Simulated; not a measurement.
# NdBi2O4Br, r2SCAN: a self-consistent calculation at fixed positions

Program: an electronic-structure code (development build), plane waves with its own PAW datasets. The cell is strained, with displaced atoms. It was generated, and needn't be a real material.

## Input

Lengths are in Å, energies in eV and positions fractional. Keys for the starting density, mixing and convergence are left out.

```yaml
crystal:
  lattice:
    - [3.994685, -0.006355, 0.007799]
    - [-0.006355, 4.010924, 0.005682]
    - [0.018305, 0.013337, 9.400258]
  atoms:
    - { symbol: Nd, position: [0.02359, 0.982224, 0.986423], spin: 3.0 }
    - { symbol: Bi, position: [0.590431, 0.539068, 0.74485] }
    - { symbol: Bi, position: [0.559272, 0.478913, 0.260556] }
    - { symbol: O, position: [0.568398, 0.994679, 0.823816] }
    - { symbol: O, position: [0.010754, 0.49194, 0.83708] }
    - { symbol: O, position: [0.509273, 0.995856, 0.146684] }
    - { symbol: O, position: [0.949648, 0.59739, 0.152153] }
    - { symbol: Br, position: [0.975743, 0.034052, 0.508981] }
kpoints:
  mp_grid: { grid: [5, 5, 2], shift: [0.5, 0.5, 0.5] }
magnetization:
  spin_polarized: true
scf:
  occupations: { method: fermi_dirac }
hamiltonian:
  pseudopotentials: { kind: paw }
  xc: r2scan
basis:
  ecutwfc: 500
```

## Result

- Free energy: -37238.6549 eV per cell, -4654.8319 eV per atom (its zero depends on the PAW datasets)
- Energy extrapolated to zero smearing: -37238.6548 eV per cell
- Valence electrons: 75
- k-points at the start of the run: 25
- Spin: collinear
- Total spin moment of the cell: about 3.0 μB

Electrons near each atom are the smooth valence density's integral over a sphere (radii in Å: Nd 1.40, Bi 1.40, O 0.95, Br 1.40). The spheres may overlap, only waves up to 11 Å⁻¹ are summed, and the values aren't ionic charges. The spin moments are the program's own, from other spheres that don't overlap.

| Atom | Electrons | Spin moment, μB |
|---|---|---|
| Nd 1 | 11.54 | 2.87 |
| Bi 2 | 13.15 | 0.00 |
| Bi 3 | 12.88 | 0.00 |
| O 4 | 5.81 | -0.01 |
| O 5 | 5.84 | -0.01 |
| O 6 | 5.69 | -0.02 |
| O 7 | 5.81 | -0.01 |
| Br 8 | 6.07 | 0.00 |

Long-wave Fourier components of the smooth valence density, as its integral over the cell times exp(-iG·r), in electrons:

| h k l | d, Å | Re | Im |
|---|---|---|---|
| 0 0 1 | 9.400 | 17.4 | 2.27 |
| 0 0 2 | 4.700 | -16.3 | 0.61 |
| 0 1 0 | 4.011 | -5.56 | 4.17 |
| 1 0 0 | 3.995 | -4.54 | 12.0 |
| 0 1 1 | 3.693 | 4.64 | 4.10 |
| 0 1 -1 | 3.685 | 6.54 | 2.85 |
| 1 0 1 | 3.682 | 3.74 | 1.68 |
| 1 0 -1 | 3.671 | 7.08 | -2.27 |
| 0 0 3 | 3.133 | -12.0 | -1.37 |
| 0 1 2 | 3.055 | 27.2 | -2.65 |
| 1 0 2 | 3.050 | 24.3 | -7.75 |
| 0 1 -2 | 3.047 | 21.7 | -0.68 |
| 1 0 -2 | 3.038 | 23.2 | -10.4 |
| 1 -1 0 | 2.835 | 6.45 | -7.20 |

This state isn't known to be the ground state. An open f shell has many self-consistent states, and a run often ends in a higher one.
